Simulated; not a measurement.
# BaB6, PBE: a self-consistent calculation at fixed positions

Program: an electronic-structure code (development build), plane waves with its own PAW datasets. The cell is strained, with displaced atoms. It was generated, and needn't be a real material.

## Input

Lengths are in Å, energies in eV and positions fractional. Keys for the starting density, mixing and convergence are left out.

```yaml
crystal:
  lattice:
    - [4.263488, 0.04894, 0.047038]
    - [0.04894, 4.182714, -0.029204]
    - [0.047038, -0.029204, 4.388911]
  atoms:
    - { symbol: Ba, position: [0.046767, 0.980813, 0.961952] }
    - { symbol: B, position: [0.197972, 0.546776, 0.555353] }
    - { symbol: B, position: [0.451932, 0.200046, 0.525325] }
    - { symbol: B, position: [0.791171, 0.537927, 0.440825] }
    - { symbol: B, position: [0.472119, 0.810993, 0.57074] }
    - { symbol: B, position: [0.52299, 0.527287, 0.214165] }
    - { symbol: B, position: [0.424885, 0.501052, 0.786938] }
kpoints:
  mp_grid: { grid: [4, 4, 4], shift: [0.0, 0.5, 0.0] }
magnetization:
  spin_polarized: false
scf:
  occupations: { method: fermi_dirac, width: 0.0853 }
  lower_state_search: "off"
hamiltonian:
  pseudopotentials: { kind: paw }
  xc: pbe
basis:
  ecutwfc: 420
```

## Result

- Free energy: -6883.6564 eV per cell, -983.3795 eV per atom (its zero depends on the PAW datasets)
- Energy extrapolated to zero smearing: -6883.6420 eV per cell
- Valence electrons: 28
- k-points at the start of the run: 32
- Spin: not polarised

Electrons near each atom are the smooth valence density's integral over a sphere (radii in Å: Ba 1.40, B 1.15). The spheres may overlap, only waves up to 11 Å⁻¹ are summed, and the values aren't ionic charges.

| Atom | Electrons |
|---|---|
| Ba 1 | 7.55 |
| B 2 | 3.80 |
| B 3 | 3.31 |
| B 4 | 3.23 |
| B 5 | 3.70 |
| B 6 | 3.18 |
| B 7 | 3.78 |

Long-wave Fourier components of the smooth valence density, as its integral over the cell times exp(-iG·r), in electrons:

| h k l | d, Å | Re | Im |
|---|---|---|---|
| 0 0 1 | 4.388 | -1.38 | 2.66 |
| 1 0 0 | 4.262 | -1.34 | -3.29 |
| 0 1 0 | 4.182 | -1.12 | 2.09 |
| 1 0 1 | 3.091 | 6.96 | -0.36 |
| 0 1 -1 | 3.049 | 4.69 | -1.31 |
| 1 0 -1 | 3.024 | 2.23 | -0.39 |
| 1 1 0 | 3.020 | 4.22 | -0.43 |
| 0 1 1 | 3.006 | 4.03 | 0.92 |
| 1 -1 0 | 2.950 | 4.01 | -1.09 |
| 1 1 1 | 2.494 | 2.76 | 0.09 |
| 1 1 -1 | 2.482 | 4.95 | -0.82 |
| 1 -1 1 | 2.477 | 2.37 | -0.46 |
| 1 -1 -1 | 2.420 | 4.43 | -0.28 |
| 0 0 2 | 2.194 | 2.07 | -0.20 |

This state isn't known to be the ground state.
